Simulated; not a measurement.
# Te7K8Mn4, a composed functional: a self-consistent calculation at fixed positions

Program: an electronic-structure code (development build), plane waves with its own PAW datasets. The cell is a crystal's, with a point defect. It was generated, and needn't be a real material.

## Input

Lengths are in Å, energies in eV and positions fractional. Keys for the starting density, mixing and convergence are left out.

```yaml
crystal:
  lattice:
    - [-3.499572, -6.68981, 9.99278]
    - [7.550118, -0.04638, 0.168097]
    - [3.808567, 6.76842, 3.496767]
  atoms:
    - { symbol: Te, position: [0.059988, 0.310837, 0.843578] }
    - { symbol: Te, position: [0.557446, 0.307635, 0.345603] }
    - { symbol: Te, position: [0.441773, 0.697167, 0.661106] }
    - { symbol: Te, position: [0.942185, 0.704074, 0.157017] }
    - { symbol: Te, position: [0.194487, 0.077677, 0.423396] }
    - { symbol: Te, position: [0.702133, 0.085238, 0.914408] }
    - { symbol: Te, position: [0.302849, 0.904462, 0.075945] }
    - { symbol: K, position: [0.427405, 0.181714, 0.71868] }
    - { symbol: K, position: [0.936949, 0.180055, 0.216352] }
    - { symbol: K, position: [0.077903, 0.808926, 0.785629] }
    - { symbol: K, position: [0.575463, 0.811613, 0.283652] }
    - { symbol: K, position: [0.323158, 0.465622, 0.04812] }
    - { symbol: K, position: [0.816447, 0.470325, 0.537393] }
    - { symbol: K, position: [0.177192, 0.532556, 0.462379] }
    - { symbol: K, position: [0.675319, 0.54299, 0.959209] }
    - { symbol: Mn, position: [0.127485, 0.9908, 0.136652] }
    - { symbol: Mn, position: [0.625729, 0.002356, 0.628058] }
    - { symbol: Mn, position: [0.366332, 0.995288, 0.369661] }
    - { symbol: Mn, position: [0.868611, 0.998636, 0.870139] }
kpoints:
  mp_grid: { grid: [2, 3, 3], shift: [0.5, 0.0, 0.0] }
magnetization:
  spin_polarized: false
scf:
  occupations: { method: fermi_dirac }
  lower_state_search: "off"
hamiltonian:
  pseudopotentials: { kind: paw }
  xc: { exchange: { rpbe: 0.89, rpw86: 0.11 }, correlation: lda }
basis:
  ecutwfc: 420
```

## Result

- Free energy: -77619.0163 eV per cell, -4085.2114 eV per atom (its zero depends on the PAW datasets)
- Energy extrapolated to zero smearing: -77618.5436 eV per cell
- Valence electrons: 244
- k-points at the start of the run: 9
- Spin: not polarised

Electrons near each atom are the smooth valence density's integral over a sphere (radii in Å: Te 1.40, K 1.40, Mn 1.40). The spheres may overlap, only waves up to 11 Å⁻¹ are summed, and the values aren't ionic charges.

| Atom | Electrons |
|---|---|
| Te 1 | 14.21 |
| Te 2 | 14.23 |
| Te 3 | 14.22 |
| Te 4 | 14.23 |
| Te 5 | 14.27 |
| Te 6 | 14.27 |
| Te 7 | 14.24 |
| K 8 | 7.85 |
| K 9 | 7.84 |
| K 10 | 7.85 |
| K 11 | 7.84 |
| K 12 | 7.86 |
| K 13 | 7.85 |
| K 14 | 7.85 |
| K 15 | 7.85 |
| Mn 16 | 14.26 |
| Mn 17 | 14.16 |
| Mn 18 | 14.25 |
| Mn 19 | 14.25 |

Long-wave Fourier components of the smooth valence density, as its integral over the cell times exp(-iG·r), in electrons:

| h k l | d, Å | Re | Im |
|---|---|---|---|
| 1 0 0 | 12.009 | -4.66 | -15.4 |
| 0 0 1 | 7.544 | 12.3 | -6.50 |
| 1 0 -1 | 6.771 | 61.7 | 15.5 |
| 0 1 0 | 6.627 | 54.8 | -3.38 |
| 1 -1 -1 | 6.554 | 70.2 | 18.3 |
| 0 1 1 | 6.508 | 14.7 | 2.22 |
| 1 -1 0 | 6.308 | -10.6 | -8.91 |
| 1 0 1 | 6.063 | 9.85 | 7.82 |
| 2 0 0 | 6.004 | 4.90 | -10.1 |
| 1 1 0 | 5.402 | 5.35 | -12.5 |
| 2 -1 -1 | 5.212 | -11.0 | 11.5 |
| 1 1 1 | 5.143 | -0.42 | 11.1 |
| 2 0 -1 | 5.005 | -12.0 | 5.51 |
| 2 -1 0 | 4.917 | 1.18 | -9.24 |

This state isn't known to be the ground state.
